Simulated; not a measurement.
# Y2Si2O7, PBE: a self-consistent calculation at fixed positions

Program: an electronic-structure code (development build), plane waves with its own PAW datasets. The cell is a slab in vacuum. It was generated, and needn't be a real material.

## Input

Lengths are in Å, energies in eV and positions fractional. Keys for the starting density, mixing and convergence are left out.

```yaml
crystal:
  lattice:
    - [7.232254, 0.0, 0.0]
    - [-2.203168, 6.341635, 0.0]
    - [0.0, 0.0, 19.43974913]
  atoms:
    - { symbol: "Y", position: [0.987617, 0.471508, 0.57853285] }
    - { symbol: "Y", position: [0.444983, 0.363644, 0.53665508] }
    - { symbol: Si, position: [0.971555, 0.931542, 0.53522239] }
    - { symbol: Si, position: [0.495484, 0.865673, 0.57371731] }
    - { symbol: O, position: [0.718776, 0.917037, 0.56062115] }
    - { symbol: O, position: [0.368143, 0.327361, 0.42146715] }
    - { symbol: O, position: [0.424843, 0.026982, 0.52305751] }
    - { symbol: O, position: [0.096749, 0.20637, 0.55750505] }
    - { symbol: O, position: [0.79592, 0.430361, 0.48102865] }
    - { symbol: O, position: [0.333663, 0.615732, 0.55010424] }
    - { symbol: O, position: [0.003017, 0.904084, 0.45524481] }
kpoints:
  mp_grid: { grid: [3, 3, 1], shift: [0.5, 0.5, 0.0] }
magnetization:
  spin_polarized: false
scf:
  occupations: { method: fermi_dirac }
hamiltonian:
  pseudopotentials: { kind: paw }
  xc: pbe
basis:
  ecutwfc: 420
```

## Result

- Free energy: -12938.9745 eV per cell, -1176.2704 eV per atom (its zero depends on the PAW datasets)
- Energy extrapolated to zero smearing: -12938.7771 eV per cell
- Valence electrons: 72
- k-points at the start of the run: 5
- Spin: not polarised

Electrons near each atom are the smooth valence density's integral over a sphere (radii in Å: Y 1.40, Si 1.40, O 0.95). The spheres may overlap, only waves up to 11 Å⁻¹ are summed, and the values aren't ionic charges.

| Atom | Electrons |
|---|---|
| Y 1 | 8.79 |
| Y 2 | 8.93 |
| Si 3 | 4.81 |
| Si 4 | 5.73 |
| O 5 | 5.84 |
| O 6 | 5.23 |
| O 7 | 5.68 |
| O 8 | 5.69 |
| O 9 | 5.35 |
| O 10 | 5.74 |
| O 11 | 5.58 |

Long-wave Fourier components of the smooth valence density, as its integral over the cell times exp(-iG·r), in electrons:

| h k l | d, Å | Re | Im |
|---|---|---|---|
| 0 0 1 | 19.440 | -66.8 | 11.4 |
| 0 0 2 | 9.720 | 52.7 | -20.0 |
| 1 0 0 | 6.832 | -0.38 | -6.11 |
| 0 0 3 | 6.480 | -33.8 | 24.2 |
| 1 0 1 | 6.445 | 0.77 | 6.68 |
| 1 0 -1 | 6.445 | 0.75 | 4.23 |
| 0 1 0 | 6.342 | -4.95 | -8.91 |
| 0 1 1 | 6.029 | 3.25 | 7.01 |
| 0 1 -1 | 6.029 | 5.14 | 9.60 |
| 1 -1 0 | 5.667 | 6.51 | 0.02 |
| 1 0 2 | 5.589 | -2.22 | -5.11 |
| 1 0 -2 | 5.589 | -1.33 | -2.27 |
| 1 -1 1 | 5.440 | -12.9 | -3.81 |
| 1 -1 -1 | 5.440 | 0.54 | 5.15 |

This state isn't known to be the ground state.
